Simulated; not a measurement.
# Mn2Ti2O6, r2SCAN: a self-consistent calculation at fixed positions

Program: an electronic-structure code (development build), plane waves with its own PAW datasets. The cell is strained, with displaced atoms. It was generated, and needn't be a real material.

## Input

Lengths are in Å, energies in eV and positions fractional. Keys for the starting density, mixing and convergence are left out.

```yaml
crystal:
  lattice:
    - [2.554386, 4.529915, -0.1046]
    - [-2.385688, 4.432517, 0.010382]
    - [-0.162757, -3.037873, 4.9061]
  atoms:
    - { symbol: Mn, position: [0.332817, 0.376928, 0.073113] }
    - { symbol: Mn, position: [0.625994, 0.642847, 0.905988] }
    - { symbol: Ti, position: [0.152859, 0.154546, 0.452376] }
    - { symbol: Ti, position: [0.849013, 0.848041, 0.542955] }
    - { symbol: O, position: [0.577043, 0.966311, 0.754124] }
    - { symbol: O, position: [0.228572, 0.576287, 0.75123] }
    - { symbol: O, position: [0.958978, 0.210994, 0.762734] }
    - { symbol: O, position: [0.403098, 0.0973, 0.266047] }
    - { symbol: O, position: [0.802767, 0.420061, 0.264414] }
    - { symbol: O, position: [0.029965, 0.796613, 0.275312] }
kpoints:
  mp_grid: { grid: [4, 5, 4], shift: [0.5, 0.0, 0.5] }
magnetization:
  spin_polarized: false
scf:
  occupations: { method: fermi_dirac }
  lower_state_search: "off"
hamiltonian:
  pseudopotentials: { kind: paw }
  xc: r2scan
basis:
  ecutwfc: 500
```

## Result

- Free energy: -16233.4574 eV per cell, -1623.3457 eV per atom (its zero depends on the PAW datasets)
- Energy extrapolated to zero smearing: -16233.2805 eV per cell
- Valence electrons: 90
- k-points at the start of the run: 40
- Spin: not polarised

Electrons near each atom are the smooth valence density's integral over a sphere (radii in Å: Mn 1.40, Ti 1.40, O 0.95). The spheres may overlap, only waves up to 11 Å⁻¹ are summed, and the values aren't ionic charges.

| Atom | Electrons |
|---|---|
| Mn 1 | 14.44 |
| Mn 2 | 14.45 |
| Ti 3 | 12.12 |
| Ti 4 | 11.81 |
| O 5 | 5.73 |
| O 6 | 5.78 |
| O 7 | 5.72 |
| O 8 | 5.75 |
| O 9 | 5.80 |
| O 10 | 5.75 |

Long-wave Fourier components of the smooth valence density, as the integral over the cell of the density times exp(-iG·r), in electrons:

| h k l | d, Å | Re | Im |
|---|---|---|---|
| 0 0 1 | 4.870 | 2.52 | 1.28 |
| 1 1 -1 | 4.305 | -2.90 | -2.09 |
| 1 0 0 | 4.150 | -0.58 | -2.39 |
| 0 1 0 | 4.117 | -3.10 | -1.19 |
| 1 0 -1 | 3.849 | -10.9 | 1.45 |
| 1 1 0 | 3.785 | -12.5 | 1.01 |
| 0 1 -1 | 3.630 | -10.8 | -0.38 |
| 1 1 -2 | 2.858 | -27.5 | 0.71 |
| 0 1 1 | 2.812 | -28.7 | -0.20 |
| 1 0 1 | 2.743 | -26.3 | -4.64 |
| 2 1 -1 | 2.598 | 19.3 | 1.11 |
| 1 2 -1 | 2.512 | 18.2 | -1.48 |
| 1 0 -2 | 2.490 | 5.39 | -1.04 |
| 1 -1 0 | 2.467 | 20.9 | 2.92 |

This state isn't known to be the ground state. Spin polarisation was switched off, and a magnetic state may lie much lower.
